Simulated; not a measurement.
# Ru4Th2, PBE: a self-consistent calculation at fixed positions

Program: an electronic-structure code (development build), plane waves with its own PAW datasets. The cell is strained, with displaced atoms. It was generated, and needn't be a real material.

## Input

Lengths are in Å, energies in eV and positions fractional. Keys for the starting density, mixing and convergence are left out.

```yaml
crystal:
  lattice:
    - [0.082444, 4.035616, 3.758434]
    - [3.876933, 0.045216, 3.795663]
    - [3.835933, 4.031844, 0.086216]
  atoms:
    - { symbol: Ru, position: [0.636338, 0.609804, 0.602697] }
    - { symbol: Ru, position: [0.092462, 0.647969, 0.648395] }
    - { symbol: Ru, position: [0.631633, 0.599563, 0.136805] }
    - { symbol: Ru, position: [0.589918, 0.120218, 0.658188] }
    - { symbol: Th, position: [0.005136, 0.019135, 0.008491] }
    - { symbol: Th, position: [0.211559, 0.255617, 0.268383] }
kpoints:
  mp_grid: { grid: [4, 4, 4], shift: [0.0, 0.0, 0.5] }
magnetization:
  spin_polarized: false
scf:
  occupations: { method: fermi_dirac, width: 0.103 }
  lower_state_search: "off"
hamiltonian:
  pseudopotentials: { kind: paw }
  xc: pbe
basis:
  ecutwfc: 420
```

## Result

- Free energy: -49983.6691 eV per cell, -8330.6115 eV per atom (its zero depends on the PAW datasets)
- Energy extrapolated to zero smearing: -49983.5455 eV per cell
- Valence electrons: 88
- k-points at the start of the run: 32
- Spin: not polarised

Electrons near each atom are the smooth valence density's integral over a sphere (radii in Å: Ru 1.40, Th 1.40). The spheres may overlap, only waves up to 11 Å⁻¹ are summed, and the values aren't ionic charges.

| Atom | Electrons |
|---|---|
| Ru 1 | 15.23 |
| Ru 2 | 15.26 |
| Ru 3 | 15.27 |
| Ru 4 | 15.27 |
| Th 5 | 8.73 |
| Th 6 | 8.72 |

Long-wave Fourier components of the smooth valence density, as its integral over the cell times exp(-iG·r), in electrons:

| h k l | d, Å | Re | Im |
|---|---|---|---|
| 1 1 1 | 4.527 | -13.2 | -11.0 |
| 0 1 0 | 4.460 | -11.6 | 9.03 |
| 1 0 0 | 4.396 | -8.27 | 11.6 |
| 0 0 1 | 4.389 | -10.1 | 11.4 |
| 1 0 1 | 4.011 | 1.70 | -1.42 |
| 0 1 1 | 3.813 | 0.44 | 0.45 |
| 1 1 0 | 3.732 | -1.86 | -2.33 |
| 1 1 2 | 2.778 | 6.27 | -6.94 |
| 1 -1 0 | 2.750 | 6.43 | -6.89 |
| 2 1 1 | 2.749 | 5.67 | 0.74 |
| 0 1 -1 | 2.716 | 6.43 | -4.48 |
| 1 2 1 | 2.712 | 5.65 | -3.96 |
| 1 0 -1 | 2.625 | 4.79 | -0.43 |
| 2 1 2 | 2.414 | 13.6 | -13.0 |

This state isn't known to be the ground state.
